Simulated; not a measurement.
# Al2F10Mn2, PBE: a self-consistent calculation at fixed positions

Program: an electronic-structure code (development build), plane waves with its own PAW datasets. The cell matches entry 1533057 of the Crystallography Open Database, at 0.983 times its volume per atom.

## Input

Lengths are in Å, energies in eV and positions fractional. Keys for the starting density, mixing and convergence are left out.

```yaml
crystal:
  lattice:
    - [-9.48515, 0.0, 0.0]
    - [0.0, 0.0, 3.559417]
    - [0.0, 4.896684, 1.779708]
  atoms:
    - { symbol: Al, position: [0.75, 0.818, 0.408] }
    - { symbol: Al, position: [0.25, 0.226, 0.592] }
    - { symbol: F, position: [0.885, 0.721, 0.658] }
    - { symbol: F, position: [0.115, 0.379, 0.342] }
    - { symbol: F, position: [0.615, 0.721, 0.658] }
    - { symbol: F, position: [0.385, 0.379, 0.342] }
    - { symbol: F, position: [0.75, 0.286, 0.392] }
    - { symbol: F, position: [0.25, 0.678, 0.608] }
    - { symbol: F, position: [0.888, 0.938, 0.124] }
    - { symbol: F, position: [0.112, 0.062, 0.876] }
    - { symbol: F, position: [0.612, 0.938, 0.124] }
    - { symbol: F, position: [0.388, 0.062, 0.876] }
    - { symbol: Mn, position: [0.0, 0.499, 0.0] }
    - { symbol: Mn, position: [0.5, 0.499, 0.0] }
kpoints:
  mp_grid: { grid: [2, 5, 4], shift: [0.0, 0.5, 0.0] }
magnetization:
  spin_polarized: false
scf:
  occupations: { method: fermi_dirac }
  lower_state_search: "off"
hamiltonian:
  pseudopotentials: { kind: paw }
  xc: pbe
basis:
  ecutwfc: 420
```

## Result

- Free energy: -16963.4706 eV per cell, -1211.6765 eV per atom (its zero depends on the PAW datasets)
- Energy extrapolated to zero smearing: -16963.2140 eV per cell
- Valence electrons: 106
- k-points at the start of the run: 22
- Spin: not polarised

Electrons near each atom are the smooth valence density's integral over a sphere (radii in Å: Al 1.40, F 0.96, Mn 1.40). The spheres may overlap, only waves up to 11 Å⁻¹ are summed, and the values aren't ionic charges.

| Atom | Electrons |
|---|---|
| Al 1 | 4.76 |
| Al 2 | 4.76 |
| F 3 | 6.77 |
| F 4 | 6.78 |
| F 5 | 6.77 |
| F 6 | 6.78 |
| F 7 | 6.86 |
| F 8 | 6.86 |
| F 9 | 6.73 |
| F 10 | 6.73 |
| F 11 | 6.73 |
| F 12 | 6.73 |
| Mn 13 | 14.27 |
| Mn 14 | 14.27 |

Long-wave Fourier components of the smooth valence density, as its integral over the cell times exp(-iG·r), in electrons:

| h k l | d, Å | Re | Im |
|---|---|---|---|
| 0 0 1 | 4.897 | 17.1 | 0.00 |
| 2 0 0 | 4.743 | 17.0 | 0.00 |
| 1 0 1 | 4.351 | 6.44 | 0.00 |
| 1 0 -1 | 4.351 | -6.44 | 0.00 |
| 2 0 1 | 3.407 | 33.1 | 0.00 |
| 2 0 -1 | 3.407 | 33.1 | 0.00 |
| 0 1 0 | 3.345 | -14.6 | 2.76 |
| 0 1 1 | 3.345 | -14.6 | 2.76 |
| 1 1 0 | 3.155 | -8.28 | 5.47 |
| 1 -1 0 | 3.155 | 8.28 | 5.47 |
| 1 1 1 | 3.155 | 8.29 | -5.47 |
| 1 -1 -1 | 3.155 | -8.29 | -5.47 |
| 2 1 0 | 2.734 | -14.3 | 0.67 |
| 2 1 1 | 2.734 | -14.3 | 0.67 |

This state isn't known to be the ground state.
